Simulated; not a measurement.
# Bi4Pd2O8, LDA: a self-consistent calculation at fixed positions

Program: an electronic-structure code (development build), plane waves with its own PAW datasets. The cell is strained, with displaced atoms. It was generated, and needn't be a real material.

## Input

Lengths are in Å, energies in eV and positions fractional. Keys for the starting density, mixing and convergence are left out.

```yaml
crystal:
  lattice:
    - [-0.205862, 0.185882, 5.838661]
    - [4.294466, -4.199045, 2.633494]
    - [4.505666, 4.204383, -2.933908]
  atoms:
    - { symbol: Bi, position: [0.279566, 0.873644, 0.451786] }
    - { symbol: Bi, position: [0.175155, 0.476112, 0.847601] }
    - { symbol: Bi, position: [0.672381, 0.12828, 0.490428] }
    - { symbol: Bi, position: [0.830705, 0.498109, 0.126774] }
    - { symbol: Pd, position: [0.174236, 0.984525, 0.004213] }
    - { symbol: Pd, position: [0.730031, 0.963885, 0.006515] }
    - { symbol: O, position: [0.201509, 0.10145, 0.284572] }
    - { symbol: O, position: [0.353207, 0.697198, 0.089554] }
    - { symbol: O, position: [0.041488, 0.883338, 0.691492] }
    - { symbol: O, position: [0.963745, 0.340381, 0.923157] }
    - { symbol: O, position: [0.729778, 0.660562, 0.883494] }
    - { symbol: O, position: [0.855122, 0.899051, 0.338368] }
    - { symbol: O, position: [0.55315, 0.298594, 0.118937] }
    - { symbol: O, position: [0.462486, 0.1368, 0.704486] }
kpoints:
  mp_grid: { grid: [4, 3, 3], shift: [0.5, 0.0, 0.5] }
magnetization:
  spin_polarized: false
scf:
  occupations: { method: fermi_dirac }
  lower_state_search: "off"
hamiltonian:
  pseudopotentials: { kind: paw }
  xc: lda
basis:
  ecutwfc: 420
```

## Result

- Free energy: -66460.5564 eV per cell, -4747.1826 eV per atom (its zero depends on the PAW datasets)
- Energy extrapolated to zero smearing: -66460.5108 eV per cell
- Valence electrons: 144
- k-points at the start of the run: 18
- Spin: not polarised

Electrons near each atom are the smooth valence density's integral over a sphere (radii in Å: Bi 1.40, Pd 1.40, O 0.95). The spheres may overlap, only waves up to 11 Å⁻¹ are summed, and the values aren't ionic charges.

| Atom | Electrons |
|---|---|
| Bi 1 | 13.21 |
| Bi 2 | 12.89 |
| Bi 3 | 12.96 |
| Bi 4 | 13.44 |
| Pd 5 | 17.95 |
| Pd 6 | 17.37 |
| O 7 | 5.87 |
| O 8 | 5.68 |
| O 9 | 5.59 |
| O 10 | 5.84 |
| O 11 | 5.77 |
| O 12 | 5.72 |
| O 13 | 5.54 |
| O 14 | 5.54 |

Long-wave Fourier components of the smooth valence density, as its integral over the cell times exp(-iG·r), in electrons:

| h k l | d, Å | Re | Im |
|---|---|---|---|
| 0 0 1 | 6.151 | 33.9 | -4.27 |
| 0 1 0 | 6.123 | 31.5 | 2.54 |
| 1 0 -1 | 5.014 | 5.45 | 2.08 |
| 1 0 0 | 4.964 | 9.31 | 0.81 |
| 1 1 0 | 4.703 | 2.20 | 2.23 |
| 1 1 -1 | 4.679 | 3.04 | -0.55 |
| 0 1 1 | 4.392 | -10.5 | -3.60 |
| 0 1 -1 | 4.288 | -13.4 | 9.24 |
| 1 -1 -1 | 3.386 | 19.7 | 7.74 |
| 1 -1 0 | 3.346 | -9.84 | -10.2 |
| 1 0 -2 | 3.300 | -12.5 | -2.78 |
| 1 0 1 | 3.257 | 16.7 | 7.89 |
| 1 1 1 | 3.201 | -20.2 | -17.4 |
| 1 1 -2 | 3.178 | 13.7 | 6.82 |

This state isn't known to be the ground state.
